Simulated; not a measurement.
# Br4Rb2I2Pd, a composed functional: a self-consistent calculation at fixed positions

Program: an electronic-structure code (development build), plane waves with its own PAW datasets. The cell is strained, with displaced atoms. It was generated, and needn't be a real material.

## Input

Lengths are in Å, energies in eV and positions fractional. Keys for the starting density, mixing and convergence are left out.

```yaml
crystal:
  lattice:
    - [-4.085221, 4.279427, 4.439313]
    - [4.000859, -4.419119, 4.490884]
    - [4.178332, 4.512231, -4.569515]
  atoms:
    - { symbol: Br, position: [0.205439, 0.201764, 0.40101] }
    - { symbol: Br, position: [0.221198, 0.827345, 0.005666] }
    - { symbol: Br, position: [0.792472, 0.749223, 0.553688] }
    - { symbol: Br, position: [0.787856, 0.188918, 0.995508] }
    - { symbol: Rb, position: [0.242619, 0.764499, 0.50277] }
    - { symbol: Rb, position: [0.771106, 0.265663, 0.521742] }
    - { symbol: I, position: [0.287369, 0.341233, 0.978199] }
    - { symbol: I, position: [0.663776, 0.677176, 0.012511] }
    - { symbol: Pd, position: [0.021274, 0.999433, 0.026877] }
kpoints:
  mp_grid: { grid: [3, 3, 3], shift: [0.5, 0.5, 0.5] }
magnetization:
  spin_polarized: false
scf:
  occupations: { method: fermi_dirac }
  lower_state_search: "off"
hamiltonian:
  pseudopotentials: { kind: paw }
  xc: { exchange: r2scan, correlation: pbe }
basis:
  ecutwfc: 500
```

## Result

- Free energy: -39774.1914 eV per cell, -4419.3546 eV per atom (its zero depends on the PAW datasets)
- Energy extrapolated to zero smearing: -39774.1824 eV per cell
- Valence electrons: 98
- k-points at the start of the run: 14
- Spin: not polarised

Electrons near each atom are the smooth valence density's integral over a sphere (radii in Å: Br 1.40, Rb 1.40, I 1.40, Pd 1.40). The spheres may overlap, only waves up to 11 Å⁻¹ are summed, and the values aren't ionic charges.

| Atom | Electrons |
|---|---|
| Br 1 | 6.24 |
| Br 2 | 6.31 |
| Br 3 | 6.06 |
| Br 4 | 6.11 |
| Rb 5 | 7.45 |
| Rb 6 | 7.45 |
| I 7 | 14.99 |
| I 8 | 14.98 |
| Pd 9 | 17.47 |

Long-wave Fourier components of the smooth valence density, as its integral over the cell times exp(-iG·r), in electrons:

| h k l | d, Å | Re | Im |
|---|---|---|---|
| 0 1 -1 | 6.358 | 6.08 | 3.98 |
| 1 0 0 | 6.170 | 11.6 | -3.81 |
| 1 0 -1 | 6.086 | 6.61 | -1.63 |
| 0 0 1 | 6.051 | 32.1 | -2.20 |
| 0 1 0 | 5.974 | 7.80 | 0.95 |
| 1 -1 0 | 5.923 | 32.1 | 1.32 |
| 1 1 -1 | 4.463 | 7.13 | -0.13 |
| 1 -1 1 | 4.394 | 34.4 | 1.34 |
| 1 -1 -1 | 4.088 | 34.7 | 8.58 |
| 1 1 -2 | 3.652 | 13.9 | 2.81 |
| 0 1 -2 | 3.626 | -4.69 | 6.90 |
| 0 2 -1 | 3.576 | 15.5 | 4.28 |
| 2 0 -1 | 3.553 | 9.36 | -6.01 |
| 1 -2 1 | 3.547 | -4.44 | -9.44 |

This state isn't known to be the ground state.
